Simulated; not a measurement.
# LuCsSe2, PBE0 with spin-orbit coupling: a self-consistent calculation at fixed positions

Program: an electronic-structure code (development build), plane waves with its own PAW datasets. The cell is a known structure type with other elements put in, at an estimated volume. It was generated, and needn't be a real material.

## Input

Lengths are in Å, energies in eV and positions fractional. Keys for the starting density, mixing and convergence are left out.

```yaml
crystal:
  lattice:
    - [4.193945, 0.0, 0.0]
    - [-2.096972, 3.632069, 0.0]
    - [-2.096972, 1.21069, 7.742527]
  atoms:
    - { symbol: Lu, position: [0.5, 0.5, 0.5] }
    - { symbol: Cs, position: [0.0, 0.0, 0.0] }
    - { symbol: Se, position: [0.23369, 0.76631, 0.70107] }
    - { symbol: Se, position: [0.76631, 0.23369, 0.29893] }
kpoints:
  mp_grid: { grid: [3, 3, 1], shift: [0, 0, 0] }
magnetization:
  noncollinear: true
  spin_orbit: true
scf:
  occupations: { method: methfessel_paxton, width: 0.1484 }
hamiltonian:
  pseudopotentials: { kind: paw_fr }
  xc: pbe0
basis:
  ecutwfc: 420
```

## Result

The hybrid ran on the mesh above. Its free energy and density were then corrected to a 5×5×3 mesh, by adding the change that a PBE run showed between the two meshes.

- Free energy: -31350.7817 eV per cell, -7837.6954 eV per atom (its zero depends on the PAW datasets)
- Valence electrons: 66
- k-points at the start of the run: 4
- Spin: spinor wavefunctions, with every site's spin moment under 0.01 μB

Electrons near each atom are the smooth valence density's integral over a sphere (radii in Å: Lu 1.40, Cs 1.40, Se 1.40). The spheres may overlap, only waves up to 11 Å⁻¹ are summed, and the values aren't ionic charges.

| Atom | Electrons |
|---|---|
| Lu 1 | 22.68 |
| Cs 2 | 6.73 |
| Se 3 | 15.15 |
| Se 4 | 15.15 |

Long-wave Fourier components of the smooth valence density, as the integral over the cell of the density times exp(-iG·r), in electrons:

| h k l | d, Å | Re | Im |
|---|---|---|---|
| 0 0 1 | 7.742 | -24.9 | 0.00 |
| 0 0 2 | 3.871 | 3.20 | 0.00 |
| 0 1 0 | 3.588 | -12.1 | 0.00 |
| 1 0 0 | 3.588 | -12.1 | 0.00 |
| 1 -1 -1 | 3.588 | -12.1 | 0.00 |
| 0 1 1 | 3.466 | -1.10 | 0.00 |
| 1 0 -1 | 3.466 | -1.10 | 0.00 |
| 1 -1 0 | 3.466 | -1.10 | 0.00 |
| 0 1 -1 | 3.079 | 41.0 | 0.00 |
| 1 0 1 | 3.079 | 41.0 | 0.00 |
| 1 -1 -2 | 3.079 | 41.0 | 0.00 |
| 0 1 2 | 2.861 | -3.58 | 0.00 |
| 1 0 -2 | 2.861 | -3.58 | 0.00 |
| 1 -1 1 | 2.861 | -3.58 | 0.00 |

This state isn't known to be the ground state.
